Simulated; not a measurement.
# Sm8Au6Si, a composed functional: a self-consistent calculation at fixed positions

Program: an electronic-structure code (development build), plane waves with its own PAW datasets. The system is an isolated atom, molecule or cluster in a periodic box.

## Input

Lengths are in Å, energies in eV and positions fractional. Keys for the starting density, mixing and convergence are left out.

```yaml
crystal:
  lattice:
    - [13.437828, 0.0, 0.0]
    - [0.0, 13.700186, 0.0]
    - [0.0, 0.0, 14.183649]
  atoms:
    - { symbol: Sm, position: [0.500382481, 0.49801885, 0.4699935] }
    - { symbol: Au, position: [0.276383185, 0.509334018, 0.532053946] }
    - { symbol: Au, position: [0.513918636, 0.271090473, 0.480208198] }
    - { symbol: Au, position: [0.484317082, 0.728909527, 0.453826347] }
    - { symbol: Au, position: [0.585875454, 0.497563984, 0.674318217] }
    - { symbol: Sm, position: [0.428334261, 0.272581835, 0.274975275] }
    - { symbol: Sm, position: [0.283469736, 0.660672998, 0.365488525] }
    - { symbol: Au, position: [0.413357898, 0.499694213, 0.261850093] }
    - { symbol: Sm, position: [0.714964724, 0.341724623, 0.567300541] }
    - { symbol: Sm, position: [0.708868987, 0.72030849, 0.387442542] }
    - { symbol: Au, position: [0.723616815, 0.489933835, 0.402852773] }
    - { symbol: Sm, position: [0.364988251, 0.508910508, 0.738149907] }
    - { symbol: Sm, position: [0.573724308, 0.726968189, 0.661575629] }
    - { symbol: Sm, position: [0.290049683, 0.281055006, 0.545594975] }
    - { symbol: Si, position: [0.297106721, 0.432198127, 0.380229412] }
kpoints:
  mp_grid: { grid: [1, 1, 1], shift: [0.0, 0.0, 0.0] }
magnetization:
  spin_polarized: false
scf:
  occupations: { method: fermi_dirac }
  lower_state_search: "off"
hamiltonian:
  pseudopotentials: { kind: paw }
  xc: { exchange: { rpbe: 0.25, rpw86: 0.75 }, correlation: pbe }
basis:
  ecutwfc: 420
```

## Result

- Free energy: -146227.4543 eV per cell, -9748.4970 eV per atom (its zero depends on the PAW datasets)
- Energy extrapolated to zero smearing: -146225.0879 eV per cell
- Valence electrons: 246
- k-points at the start of the run: 1
- Spin: not polarised

Electrons near each atom are the smooth valence density's integral over a sphere (radii in Å: Sm 1.40, Au 1.40, Si 1.40). The spheres may overlap, only waves up to 11 Å⁻¹ are summed, and the values aren't ionic charges.

| Atom | Electrons |
|---|---|
| Sm 1 | 13.64 |
| Au 2 | 17.86 |
| Au 3 | 17.77 |
| Au 4 | 17.76 |
| Au 5 | 17.78 |
| Sm 6 | 13.63 |
| Sm 7 | 13.65 |
| Au 8 | 17.80 |
| Sm 9 | 13.63 |
| Sm 10 | 13.60 |
| Au 11 | 17.74 |
| Sm 12 | 13.62 |
| Sm 13 | 13.60 |
| Sm 14 | 13.63 |
| Si 15 | 3.31 |

Long-wave Fourier components of the smooth valence density, as its integral over the cell times exp(-iG·r), in electrons:

| h k l | d, Å | Re | Im |
|---|---|---|---|
| 0 0 1 | 14.184 | -160 | -19.8 |
| 0 1 0 | 13.700 | -140 | -1.19 |
| 1 0 0 | 13.438 | -143 | -15.2 |
| 0 1 1 | 9.854 | 85.4 | 6.21 |
| 0 1 -1 | 9.854 | 82.7 | -1.67 |
| 1 0 1 | 9.755 | 74.9 | 7.93 |
| 1 0 -1 | 9.755 | 96.4 | -8.54 |
| 1 1 0 | 9.593 | 64.2 | 14.5 |
| 1 -1 0 | 9.593 | 87.6 | 13.7 |
| 1 1 1 | 7.946 | -15.5 | 5.11 |
| 1 1 -1 | 7.946 | -51.1 | -2.31 |
| 1 -1 1 | 7.946 | -54.6 | -3.52 |
| 1 -1 -1 | 7.946 | -31.6 | -2.04 |
| 0 0 2 | 7.092 | 27.9 | 19.4 |

A later search on this cell and these settings reached a state 1.5 meV per atom lower, so the state above isn't the ground state.
